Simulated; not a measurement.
# F6ClB, a composed functional: a self-consistent calculation at fixed positions

Program: an electronic-structure code (development build), plane waves with its own PAW datasets. The cell is disordered. It was generated, and needn't be a real material.

## Input

Lengths are in Å, energies in eV and positions fractional. Keys for the starting density, mixing and convergence are left out.

```yaml
crystal:
  lattice:
    - [4.553529, -0.148489, 0.468906]
    - [-0.707318, 5.17664, -0.777596]
    - [0.173948, 0.60177, 4.636014]
  atoms:
    - { symbol: F, position: [0.563621, 0.564916, 0.147123] }
    - { symbol: F, position: [0.308558, 0.252576, 0.44546] }
    - { symbol: F, position: [0.3479, 0.746417, 0.538829] }
    - { symbol: F, position: [0.86615, 0.672388, 0.734621] }
    - { symbol: F, position: [0.958589, 0.459951, 0.321105] }
    - { symbol: F, position: [0.199051, 0.437077, 0.873609] }
    - { symbol: Cl, position: [0.715261, 0.131628, 0.739957] }
    - { symbol: B, position: [0.983143, 0.92722, 0.184339] }
kpoints:
  mp_grid: { grid: [4, 4, 4], shift: [0.0, 0.0, 0.5] }
magnetization:
  spin_polarized: false
scf:
  occupations: { method: fermi_dirac }
  lower_state_search: "off"
hamiltonian:
  pseudopotentials: { kind: paw }
  xc: { exchange: rpw86, correlation: pbe }
basis:
  ecutwfc: 420
```

## Result

- Free energy: -6122.0332 eV per cell, -765.2542 eV per atom (its zero depends on the PAW datasets)
- Energy extrapolated to zero smearing: -6121.7944 eV per cell
- Valence electrons: 52
- k-points at the start of the run: 32
- Spin: not polarised

Electrons near each atom are the smooth valence density's integral over a sphere (radii in Å: F 0.96, Cl 1.28, B 1.15). The spheres may overlap, only waves up to 11 Å⁻¹ are summed, and the values aren't ionic charges.

| Atom | Electrons |
|---|---|
| F 1 | 6.35 |
| F 2 | 6.38 |
| F 3 | 6.36 |
| F 4 | 6.38 |
| F 5 | 6.37 |
| F 6 | 6.34 |
| Cl 7 | 5.70 |
| B 8 | 1.63 |

Long-wave Fourier components of the smooth valence density, as the integral over the cell of the density times exp(-iG·r), in electrons:

| h k l | d, Å | Re | Im |
|---|---|---|---|
| 0 1 0 | 5.196 | -15.9 | 1.03 |
| 0 0 1 | 4.636 | -6.77 | 2.87 |
| 1 0 0 | 4.466 | 1.14 | -3.15 |
| 1 -1 0 | 3.732 | 0.92 | 3.46 |
| 0 1 -1 | 3.460 | -0.83 | -4.22 |
| 0 1 1 | 3.458 | -6.63 | 4.58 |
| 1 0 1 | 3.452 | -0.63 | 8.09 |
| 1 1 0 | 3.123 | -7.45 | 1.22 |
| 1 -1 1 | 3.078 | 3.43 | -1.12 |
| 1 0 -1 | 3.023 | 2.11 | 3.23 |
| 1 -1 -1 | 2.761 | 7.20 | 5.76 |
| 1 1 1 | 2.708 | -7.05 | 0.03 |
| 0 2 0 | 2.598 | -1.29 | -3.98 |
| 1 1 -1 | 2.486 | 11.4 | 4.73 |

This state isn't known to be the ground state.
